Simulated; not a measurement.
# In3Rh3Sm3, r2SCAN: a self-consistent calculation at fixed positions

Program: an electronic-structure code (development build), plane waves with its own PAW datasets. The cell matches entry 1534768 of the Crystallography Open Database, at 1.030 times its volume per atom.

## Input

Lengths are in Å, energies in eV and positions fractional. Keys for the starting density, mixing and convergence are left out.

```yaml
crystal:
  lattice:
    - [7.58323612, 0.0, 0.0]
    - [-3.79161806, 6.56727051, 0.0]
    - [0.0, 0.0, 4.01433958]
  atoms:
    - { symbol: In, position: [0.74758, 0.0, 0.0] }
    - { symbol: In, position: [0.25242, 0.25242, 0.0] }
    - { symbol: In, position: [0.0, 0.74758, 0.0] }
    - { symbol: Rh, position: [0.0, 0.0, 0.5], spin: 1.0 }
    - { symbol: Rh, position: [0.3333, 0.6667, 0.0], spin: -1.0 }
    - { symbol: Rh, position: [0.6667, 0.3333, 0.0], spin: 1.0 }
    - { symbol: Sm, position: [0.40915, 0.0, 0.5], spin: -5.0 }
    - { symbol: Sm, position: [0.59085, 0.59085, 0.5], spin: 5.0 }
    - { symbol: Sm, position: [0.0, 0.40915, 0.5], spin: -5.0 }
kpoints:
  mp_grid: { grid: [3, 3, 5], shift: [0.0, 0.0, 0.5] }
magnetization:
  spin_polarized: true
scf:
  occupations: { method: fermi_dirac, width: 0.0158 }
hamiltonian:
  pseudopotentials: { kind: paw }
  xc: r2scan
basis:
  ecutwfc: 500
```

## Result

- Free energy: -60862.1300 eV per cell, -6762.4589 eV per atom (its zero depends on the PAW datasets)
- Energy extrapolated to zero smearing: -60862.1250 eV per cell
- Valence electrons: 138
- k-points at the start of the run: 23 (the crystal's symmetry wasn't imposed)
- Spin: collinear
- Total spin moment of the cell: about -5.7 μB

Electrons near each atom are the smooth valence density's integral over a sphere (radii in Å: In 1.40, Rh 1.40, Sm 1.40). The spheres may overlap, only waves up to 11 Å⁻¹ are summed, and the values aren't ionic charges. The spin moments are the program's own, from other spheres that don't overlap.

| Atom | Electrons | Spin moment, μB |
|---|---|---|
| In 1 | 11.59 | 0.00 |
| In 2 | 11.59 | 0.00 |
| In 3 | 11.59 | 0.00 |
| Rh 4 | 16.35 | 0.01 |
| Rh 5 | 16.29 | 0.06 |
| Rh 6 | 16.29 | 0.07 |
| Sm 7 | 13.75 | -5.51 |
| Sm 8 | 13.75 | 5.51 |
| Sm 9 | 13.75 | -5.51 |

Long-wave Fourier components of the smooth valence density, as its integral over the cell times exp(-iG·r), in electrons:

| h k l | d, Å | Re | Im |
|---|---|---|---|
| 1 0 0 | 6.567 | 1.69 | 0.00 |
| 1 -1 0 | 6.567 | 1.67 | 0.00 |
| 0 1 0 | 6.567 | 1.69 | 0.00 |
| 0 0 1 | 4.014 | 8.32 | 0.00 |
| 2 -1 0 | 3.792 | 15.4 | 2.63 |
| 1 1 0 | 3.792 | 15.4 | -2.63 |
| 1 -2 0 | 3.792 | 15.4 | -2.63 |
| 1 0 1 | 3.425 | -9.07 | 0.00 |
| 1 0 -1 | 3.425 | -9.07 | 0.00 |
| 1 -1 1 | 3.425 | -9.09 | 0.00 |
| 1 -1 -1 | 3.425 | -9.09 | 0.00 |
| 0 1 1 | 3.425 | -9.07 | 0.00 |
| 0 1 -1 | 3.425 | -9.07 | 0.00 |
| 2 0 0 | 3.284 | 9.10 | 0.00 |

A later search on this cell and these settings reached a state 1.9 meV per atom lower, so the state above isn't the ground state. An open f shell has many self-consistent states, and a run often ends in a higher one.
